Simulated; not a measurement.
# Te4Ni6Bi4, a composed functional: a self-consistent calculation at fixed positions

Program: an electronic-structure code (development build), plane waves with its own PAW datasets. The cell is a known structure type with other elements put in, then strained and with its atoms displaced. It was generated, and needn't be a real material.

## Input

Lengths are in Å, energies in eV and positions fractional. Keys for the starting density, mixing and convergence are left out.

```yaml
crystal:
  lattice:
    - [5.902398, 4.308908, 0.010525]
    - [5.86774, -4.2614, -0.027696]
    - [-0.07442, -4.312965, -6.259217]
  atoms:
    - { symbol: Te, position: [0.481607, 0.729425, 0.192675] }
    - { symbol: Te, position: [0.040977, 0.695424, 0.811802] }
    - { symbol: Te, position: [0.485741, 0.285401, 0.792818] }
    - { symbol: Te, position: [0.930022, 0.298655, 0.20024] }
    - { symbol: Ni, position: [0.989009, 0.998582, 0.495801] }
    - { symbol: Ni, position: [0.495401, 0.505742, 0.494784] }
    - { symbol: Bi, position: [0.532563, 0.212572, 0.295072] }
    - { symbol: Bi, position: [0.497609, 0.762953, 0.719618] }
    - { symbol: Ni, position: [0.241447, 0.000206, 0.227585] }
    - { symbol: Ni, position: [0.782507, 0.969014, 0.802231] }
    - { symbol: Bi, position: [0.97758, 0.262798, 0.72371] }
    - { symbol: Bi, position: [0.01505, 0.74924, 0.252818] }
    - { symbol: Ni, position: [0.786352, 0.732286, 0.501262] }
    - { symbol: Ni, position: [0.21319, 0.288179, 0.490368] }
kpoints:
  mp_grid: { grid: [3, 3, 3], shift: [0.5, 0.5, 0.0] }
magnetization:
  spin_polarized: false
scf:
  occupations: { method: gaussian, width: 0.1262 }
  lower_state_search: "off"
hamiltonian:
  pseudopotentials: { kind: paw }
  xc: { exchange: r2scan, correlation: pbe }
basis:
  ecutwfc: 500
```

## Result

- Free energy: -112681.9218 eV per cell, -8048.7087 eV per atom (its zero depends on the PAW datasets)
- Energy extrapolated to zero smearing: -112681.9062 eV per cell
- Valence electrons: 232
- k-points at the start of the run: 14
- Spin: not polarised

Electrons near each atom are the smooth valence density's integral over a sphere (radii in Å: Te 1.40, Ni 1.38, Bi 1.40). The spheres may overlap, only waves up to 11 Å⁻¹ are summed, and the values aren't ionic charges.

| Atom | Electrons |
|---|---|
| Te 1 | 14.31 |
| Te 2 | 14.39 |
| Te 3 | 14.27 |
| Te 4 | 14.29 |
| Ni 5 | 17.74 |
| Ni 6 | 17.91 |
| Bi 7 | 12.68 |
| Bi 8 | 12.64 |
| Ni 9 | 17.63 |
| Ni 10 | 17.75 |
| Bi 11 | 12.66 |
| Bi 12 | 12.71 |
| Ni 13 | 17.67 |
| Ni 14 | 17.65 |

Long-wave Fourier components of the smooth valence density, as its integral over the cell times exp(-iG·r), in electrons:

| h k l | d, Å | Re | Im |
|---|---|---|---|
| 0 0 1 | 6.240 | -49.3 | -2.47 |
| 1 0 -1 | 6.105 | 22.4 | -0.65 |
| 0 1 1 | 6.046 | 6.14 | -0.18 |
| 1 0 0 | 6.045 | 10.4 | 2.80 |
| 0 1 0 | 6.033 | 16.5 | 4.74 |
| 1 1 0 | 5.885 | 7.48 | 3.65 |
| 1 1 -1 | 4.298 | 35.1 | 5.43 |
| 1 -1 -1 | 4.285 | -30.8 | -12.2 |
| 1 1 1 | 4.265 | -31.6 | -4.80 |
| 1 0 -2 | 3.589 | 11.1 | 0.75 |
| 0 1 2 | 3.567 | -19.7 | 3.77 |
| 0 1 -1 | 3.559 | 9.84 | 7.52 |
| 1 0 1 | 3.552 | -25.3 | 2.37 |
| 1 -1 -2 | 3.547 | 44.0 | -0.02 |

This state isn't known to be the ground state.
